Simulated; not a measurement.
# SeRe, PBE: a self-consistent calculation at fixed positions

Program: an electronic-structure code (development build), plane waves with its own PAW datasets. The cell is a known structure type with other elements put in, at an estimated volume. It was generated, and needn't be a real material.

## Input

Lengths are in Å, energies in eV and positions fractional. Keys for the starting density, mixing and convergence are left out.

```yaml
crystal:
  lattice:
    - [0.0, 2.60329746, 2.60329746]
    - [2.60329746, 0.0, 2.60329746]
    - [2.60329746, 2.60329746, 0.0]
  atoms:
    - { symbol: Se, position: [0.5, 0.5, 0.5] }
    - { symbol: Re, position: [0.0, 0.0, 0.0], spin: 2, spin_axis: [1.0, 0.0, 0.0] }
kpoints:
  mp_grid: { grid: [6, 6, 6], shift: [0.0, 0.0, 0.0] }
magnetization:
  noncollinear: true
  spin_orbit: false
  spin_spiral: { q: [0.0, 0.0, 0.0] }
scf:
  occupations: { method: fermi_dirac }
hamiltonian:
  pseudopotentials: { kind: paw }
  xc: pbe
basis:
  ecutwfc: 420
```

## Result

- Free energy: -16334.6077 eV per cell, -8167.3039 eV per atom (its zero depends on the PAW datasets)
- Energy extrapolated to zero smearing: -16334.5668 eV per cell
- Valence electrons: 31
- k-points at the start of the run: 16
- Spin: spinor wavefunctions

Electrons near each atom are the smooth valence density's integral over a sphere (radii in Å: Se 1.40, Re 1.40). The spheres may overlap, only waves up to 11 Å⁻¹ are summed, and the values aren't ionic charges. The spin moments are the program's own, under a smooth weight round each atom that overlaps its neighbours', so an atom can show some of a neighbour's spin and they needn't add up to the total. Each is in the spiral's frame at its atom.

| Atom | Electrons | Spin moment (x, y, z), μB |
|---|---|---|
| Se 1 | 15.45 | 0.07, 0.00, 0.00 |
| Re 2 | 13.55 | 1.05, 0.00, 0.00 |

Long-wave Fourier components of the smooth valence density, as its integral over the cell times exp(-iG·r), in electrons:

| h k l | d, Å | Re | Im |
|---|---|---|---|
| 0 0 1 | 3.006 | -2.58 | 0.00 |
| 0 1 0 | 3.006 | -2.58 | 0.00 |
| 1 0 0 | 3.006 | -2.58 | 0.00 |
| 1 1 1 | 3.006 | -2.58 | 0.00 |
| 0 1 1 | 2.603 | 16.7 | 0.00 |
| 1 0 1 | 2.603 | 16.7 | 0.00 |
| 1 1 0 | 2.603 | 16.7 | 0.00 |
| 1 2 1 | 1.841 | 11.0 | 0.00 |
| 2 1 1 | 1.841 | 11.0 | 0.00 |
| 0 1 -1 | 1.841 | 11.0 | 0.00 |
| 1 0 -1 | 1.841 | 11.0 | 0.00 |
| 1 1 2 | 1.841 | 11.0 | 0.00 |
| 1 -1 0 | 1.841 | 11.0 | 0.00 |
| 0 1 2 | 1.570 | -3.32 | 0.00 |

This state isn't known to be the ground state.
